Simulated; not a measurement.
# HAgCs2Br6, r2SCAN: a self-consistent calculation at fixed positions

Program: an electronic-structure code (development build), plane waves with its own PAW datasets. The cell is a known structure type with other elements put in, at an estimated volume. It was generated, and needn't be a real material.

## Input

Lengths are in Å, energies in eV and positions fractional. Keys for the starting density, mixing and convergence are left out.

```yaml
crystal:
  lattice:
    - [0.0, 5.521396, 5.521396]
    - [5.521396, 0.0, 5.521396]
    - [5.521396, 5.521396, 0.0]
  atoms:
    - { symbol: H, position: [0.0, 0.0, 0.0] }
    - { symbol: Ag, position: [0.5, 0.5, 0.5] }
    - { symbol: Cs, position: [0.25, 0.25, 0.25] }
    - { symbol: Cs, position: [0.75, 0.75, 0.75] }
    - { symbol: Br, position: [0.25055, 0.74945, 0.25055] }
    - { symbol: Br, position: [0.25055, 0.74945, 0.74945] }
    - { symbol: Br, position: [0.74945, 0.25055, 0.74945] }
    - { symbol: Br, position: [0.74945, 0.25055, 0.25055] }
    - { symbol: Br, position: [0.25055, 0.25055, 0.74945] }
    - { symbol: Br, position: [0.74945, 0.74945, 0.25055] }
kpoints:
  mp_grid: { grid: [3, 3, 3], shift: [0.0, 0.0, 0.0] }
magnetization:
  spin_polarized: false
scf:
  occupations: { method: fermi_dirac }
  lower_state_search: "off"
hamiltonian:
  pseudopotentials: { kind: paw }
  xc: r2scan
basis:
  ecutwfc: 500
```

## Result

- Free energy: -35755.9511 eV per cell, -3575.5951 eV per atom (its zero depends on the PAW datasets)
- Energy extrapolated to zero smearing: -35755.8569 eV per cell
- Valence electrons: 80
- k-points at the start of the run: 4
- Spin: not polarised

Electrons near each atom are the smooth valence density's integral over a sphere (radii in Å: H 0.66, Ag 1.40, Cs 1.40, Br 1.40). The spheres may overlap, only waves up to 11 Å⁻¹ are summed, and the values aren't ionic charges.

| Atom | Electrons |
|---|---|
| H 1 | 0.35 |
| Ag 2 | 17.81 |
| Cs 3 | 6.67 |
| Cs 4 | 6.67 |
| Br 5 | 5.96 |
| Br 6 | 5.96 |
| Br 7 | 5.96 |
| Br 8 | 5.96 |
| Br 9 | 5.96 |
| Br 10 | 5.96 |

Long-wave Fourier components of the smooth valence density, as its integral over the cell times exp(-iG·r), in electrons:

| h k l | d, Å | Re | Im |
|---|---|---|---|
| 0 0 1 | 6.376 | -16.3 | 0.00 |
| 0 1 0 | 6.376 | -16.3 | 0.00 |
| 1 0 0 | 6.376 | -16.3 | 0.00 |
| 1 1 1 | 6.376 | -16.3 | 0.00 |
| 0 1 1 | 5.521 | 15.6 | 0.00 |
| 1 0 1 | 5.521 | 15.6 | 0.00 |
| 1 1 0 | 5.521 | 15.6 | 0.00 |
| 0 1 -1 | 3.904 | 15.8 | 0.00 |
| 1 0 -1 | 3.904 | 15.8 | 0.00 |
| 1 1 2 | 3.904 | 15.8 | 0.00 |
| 1 -1 0 | 3.904 | 15.8 | 0.00 |
| 1 2 1 | 3.904 | 15.8 | 0.00 |
| 2 1 1 | 3.904 | 15.8 | 0.00 |
| 0 1 2 | 3.329 | -12.9 | 0.00 |

This state isn't known to be the ground state.
